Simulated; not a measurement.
# Si2Cu4O4, PBE: a self-consistent calculation at fixed positions

Program: an electronic-structure code (development build), plane waves with its own PAW datasets. The cell is a known structure type with other elements put in, at an estimated volume. It was generated, and needn't be a real material.

## Input

Lengths are in Å, energies in eV and positions fractional. Keys for the starting density, mixing and convergence are left out.

```yaml
crystal:
  lattice:
    - [0.0, 5.157658, 0.0]
    - [5.157658, 0.0, 0.0]
    - [2.578829, 2.578829, -4.535711]
  atoms:
    - { symbol: Si, position: [0.875, 0.125, 0.75] }
    - { symbol: Si, position: [0.125, 0.875, 0.25] }
    - { symbol: Cu, position: [0.5, 0.5, 0.0] }
    - { symbol: Cu, position: [0.5, 0.0, 0.5] }
    - { symbol: Cu, position: [0.0, 0.5, 0.0] }
    - { symbol: Cu, position: [0.5, 0.5, 0.5] }
    - { symbol: O, position: [0.385, 0.135, 0.73] }
    - { symbol: O, position: [0.135, 0.385, 0.23] }
    - { symbol: O, position: [0.615, 0.865, 0.27] }
    - { symbol: O, position: [0.865, 0.615, 0.77] }
kpoints:
  mp_grid: { grid: [4, 4, 4], shift: [0.0, 0.0, 0.5] }
magnetization:
  spin_polarized: false
scf:
  occupations: { method: fermi_dirac }
  lower_state_search: "off"
hamiltonian:
  pseudopotentials: { kind: paw }
  xc: pbe
basis:
  ecutwfc: 420
```

## Result

- Free energy: -30031.5546 eV per cell, -3003.1555 eV per atom (its zero depends on the PAW datasets)
- Energy extrapolated to zero smearing: -30031.5404 eV per cell
- Valence electrons: 108
- k-points at the start of the run: 11
- Spin: not polarised

Electrons near each atom are the smooth valence density's integral over a sphere (radii in Å: Si 1.40, Cu 1.40, O 0.95). The spheres may overlap, only waves up to 11 Å⁻¹ are summed, and the values aren't ionic charges.

| Atom | Electrons |
|---|---|
| Si 1 | 2.70 |
| Si 2 | 2.70 |
| Cu 3 | 20.24 |
| Cu 4 | 20.24 |
| Cu 5 | 20.24 |
| Cu 6 | 20.24 |
| O 7 | 5.88 |
| O 8 | 5.88 |
| O 9 | 5.88 |
| O 10 | 5.88 |

Long-wave Fourier components of the smooth valence density, as its integral over the cell times exp(-iG·r), in electrons:

| h k l | d, Å | Re | Im |
|---|---|---|---|
| 0 1 0 | 4.484 | -31.2 | 0.00 |
| 0 1 1 | 4.484 | -31.2 | 0.00 |
| 1 0 0 | 4.484 | -31.2 | 0.00 |
| 1 0 1 | 4.484 | 31.2 | 0.00 |
| 1 1 0 | 2.842 | -15.3 | 0.00 |
| 1 1 2 | 2.842 | 15.3 | 0.00 |
| 1 -1 1 | 2.842 | 15.3 | 0.00 |
| 1 -1 -1 | 2.842 | -15.3 | 0.00 |
| 0 1 2 | 2.609 | -29.9 | 0.00 |
| 0 1 -1 | 2.609 | -29.9 | 0.00 |
| 1 0 2 | 2.609 | -29.9 | 0.00 |
| 1 0 -1 | 2.609 | 29.9 | 0.00 |
| 0 2 1 | 2.579 | 16.9 | 0.00 |
| 2 0 1 | 2.579 | -16.9 | 0.00 |

This state isn't known to be the ground state.
